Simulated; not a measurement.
# Ni4Ti2Ga2Au2Al4, a composed functional: a self-consistent calculation at fixed positions

Program: an electronic-structure code (development build), plane waves with its own PAW datasets. The cell is a stack of two films. It was generated, and needn't be a real material.

## Input

Lengths are in Å, energies in eV and positions fractional. Keys for the starting density, mixing and convergence are left out.

```yaml
crystal:
  lattice:
    - [4.279653, 0.008284, -0.088612]
    - [2.132652, -3.575506, -0.133704]
    - [-0.312344, 0.363863, 14.942055]
  atoms:
    - { symbol: Ni, position: [0.056788, 0.256975, 0.079516] }
    - { symbol: Ni, position: [0.382528, 0.57625, 0.306654] }
    - { symbol: Ni, position: [0.712271, 0.92717, 0.199636] }
    - { symbol: Ni, position: [0.06069, 0.247671, 0.420265] }
    - { symbol: Ti, position: [0.400835, 0.588347, 0.140194] }
    - { symbol: Ti, position: [0.716784, 0.933926, 0.364157] }
    - { symbol: Ga, position: [0.707234, 0.924403, 0.025554] }
    - { symbol: Ga, position: [0.059937, 0.255535, 0.253314] }
    - { symbol: Au, position: [0.797663, 0.98149, 0.695231] }
    - { symbol: Au, position: [0.115376, 0.326397, 0.93727] }
    - { symbol: Al, position: [0.807581, 0.976374, 0.515821] }
    - { symbol: Al, position: [0.110531, 0.340202, 0.7569] }
    - { symbol: Al, position: [0.463056, 0.63921, 0.635541] }
    - { symbol: Al, position: [0.784844, 0.98014, 0.874569] }
kpoints:
  mp_grid: { grid: [5, 5, 2], shift: [0.0, 0.0, 0.0] }
magnetization:
  spin_polarized: false
scf:
  occupations: { method: gaussian, width: 0.0417 }
  lower_state_search: "off"
hamiltonian:
  pseudopotentials: { kind: paw }
  xc:
    exchange: { pbe: { weight: 1.0, kappa: 0.804, mu: 0.1303 } }
    correlation: pbesol
basis:
  ecutwfc: 420
```

## Result

- Free energy: -63819.2407 eV per cell, -4558.5172 eV per atom (its zero depends on the PAW datasets)
- Energy extrapolated to zero smearing: -63819.2358 eV per cell
- Valence electrons: 172
- k-points at the start of the run: 26
- Spin: not polarised

Electrons near each atom are the smooth valence density's integral over a sphere (radii in Å: Ni 1.38, Ti 1.40, Ga 1.40, Au 1.40, Al 1.40). The spheres may overlap, only waves up to 11 Å⁻¹ are summed, and the values aren't ionic charges.

| Atom | Electrons |
|---|---|
| Ni 1 | 18.16 |
| Ni 2 | 17.80 |
| Ni 3 | 17.90 |
| Ni 4 | 17.59 |
| Ti 5 | 11.01 |
| Ti 6 | 11.22 |
| Ga 7 | 12.48 |
| Ga 8 | 12.46 |
| Au 9 | 18.19 |
| Au 10 | 18.24 |
| Al 11 | 2.14 |
| Al 12 | 2.17 |
| Al 13 | 2.06 |
| Al 14 | 2.25 |

Long-wave Fourier components of the smooth valence density, as its integral over the cell times exp(-iG·r), in electrons:

| h k l | d, Å | Re | Im |
|---|---|---|---|
| 0 0 1 | 14.919 | 19.8 | -51.4 |
| 0 0 2 | 7.459 | -13.9 | -1.02 |
| 0 0 3 | 4.973 | 29.1 | -11.7 |
| 0 0 4 | 3.730 | -1.08 | 20.5 |
| 1 0 0 | 3.680 | 25.9 | 8.06 |
| 1 1 0 | 3.662 | -23.6 | 2.77 |
| 1 1 -1 | 3.608 | -7.65 | -3.60 |
| 1 0 -1 | 3.581 | 14.3 | -9.05 |
| 0 1 0 | 3.576 | 16.6 | -23.9 |
| 1 0 1 | 3.564 | -3.84 | 2.47 |
| 0 1 -1 | 3.518 | -1.13 | -15.3 |
| 1 1 1 | 3.507 | -30.9 | -2.55 |
| 0 1 1 | 3.439 | -4.39 | 1.40 |
| 1 1 -2 | 3.369 | -32.7 | -17.3 |

This state isn't known to be the ground state.
